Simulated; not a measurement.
# Tb2B2Pd6, PBE +U: a self-consistent calculation at fixed positions

Program: an electronic-structure code (development build), plane waves with its own PAW datasets. The cell matches entry 1511299 of the Crystallography Open Database, at 0.990 times its volume per atom.

## Input

Lengths are in Å, energies in eV and positions fractional. Keys for the starting density, mixing and convergence are left out.

```yaml
crystal:
  lattice:
    - [4.12396837, 0.0, 0.0]
    - [0.0, 8.24793675, 0.0]
    - [0.0, 0.0, 4.12396837]
  atoms:
    - { symbol: Tb, position: [0.0, 0.0, 0.0], spin: 6.0 }
    - { symbol: Tb, position: [0.0, 0.5, 0.0], spin: -6.0 }
    - { symbol: B, position: [0.5, 0.25, 0.5], spin: 0.0 }
    - { symbol: B, position: [0.5, 0.75, 0.5], spin: 0.0 }
    - { symbol: Pd, position: [0.0, 0.25, 0.5], spin: 1.0 }
    - { symbol: Pd, position: [0.0, 0.75, 0.5], spin: -1.0 }
    - { symbol: Pd, position: [0.5, 0.0, 0.5], spin: 1.0 }
    - { symbol: Pd, position: [0.5, 0.5, 0.5], spin: -1.0 }
    - { symbol: Pd, position: [0.5, 0.25, 0.0], spin: 1.0 }
    - { symbol: Pd, position: [0.5, 0.75, 0.0], spin: -1.0 }
kpoints:
  mp_grid: { grid: [5, 3, 5], shift: [0.5, 0.0, 0.5] }
magnetization:
  spin_polarized: true
scf:
  occupations: { method: fermi_dirac }
hamiltonian:
  pseudopotentials: { kind: paw }
  xc: pbe
  hubbard:
    projectors: all-electron-ortho-atomic
    sites:
      - { species: Pd, l: d, u_eff: 2.71 }
      - { species: Tb, l: f, u_eff: 4.06 }
basis:
  ecutwfc: 420
```

## Result

- Free energy: -62034.3750 eV per cell, -6203.4375 eV per atom (its zero depends on the PAW datasets)
- Energy extrapolated to zero smearing: -62034.2710 eV per cell
- Valence electrons: 152
- k-points at the start of the run: 12
- Spin: collinear
- Total spin moment of the cell: about 0.0 μB

Electrons near each atom are the smooth valence density's integral over a sphere (radii in Å: Tb 1.40, B 1.15, Pd 1.40). The spheres may overlap, only waves up to 11 Å⁻¹ are summed, and the values aren't ionic charges. The spin moments are the program's own, from other spheres that don't overlap.

| Atom | Electrons | Spin moment, μB |
|---|---|---|
| Tb 1 | 16.79 | 6.01 |
| Tb 2 | 16.79 | -6.01 |
| B 3 | 3.46 | 0.00 |
| B 4 | 3.46 | 0.00 |
| Pd 5 | 17.78 | 0.00 |
| Pd 6 | 17.78 | 0.00 |
| Pd 7 | 17.79 | 0.00 |
| Pd 8 | 17.79 | 0.00 |
| Pd 9 | 17.78 | 0.00 |
| Pd 10 | 17.78 | 0.00 |

Long-wave Fourier components of the smooth valence density, as its integral over the cell times exp(-iG·r), in electrons:

| h k l | d, Å | Re | Im |
|---|---|---|---|
| 0 2 0 | 4.124 | -4.18 | 0.00 |
| 0 0 1 | 4.124 | -4.18 | 0.00 |
| 1 0 0 | 4.124 | -4.18 | 0.00 |
| 0 2 1 | 2.916 | 2.09 | 0.00 |
| 0 2 -1 | 2.916 | 2.09 | 0.00 |
| 1 2 0 | 2.916 | 2.09 | 0.00 |
| 1 -2 0 | 2.916 | 2.09 | 0.00 |
| 1 0 1 | 2.916 | 2.07 | 0.00 |
| 1 0 -1 | 2.916 | 2.07 | 0.00 |
| 1 2 1 | 2.381 | 72.9 | 0.00 |
| 1 2 -1 | 2.381 | 72.9 | 0.00 |
| 1 -2 1 | 2.381 | 72.9 | 0.00 |
| 1 -2 -1 | 2.381 | 72.9 | 0.00 |
| 0 4 0 | 2.062 | 63.2 | 0.00 |

This state isn't known to be the ground state. An open f shell has many self-consistent states, and a run often ends in a higher one.
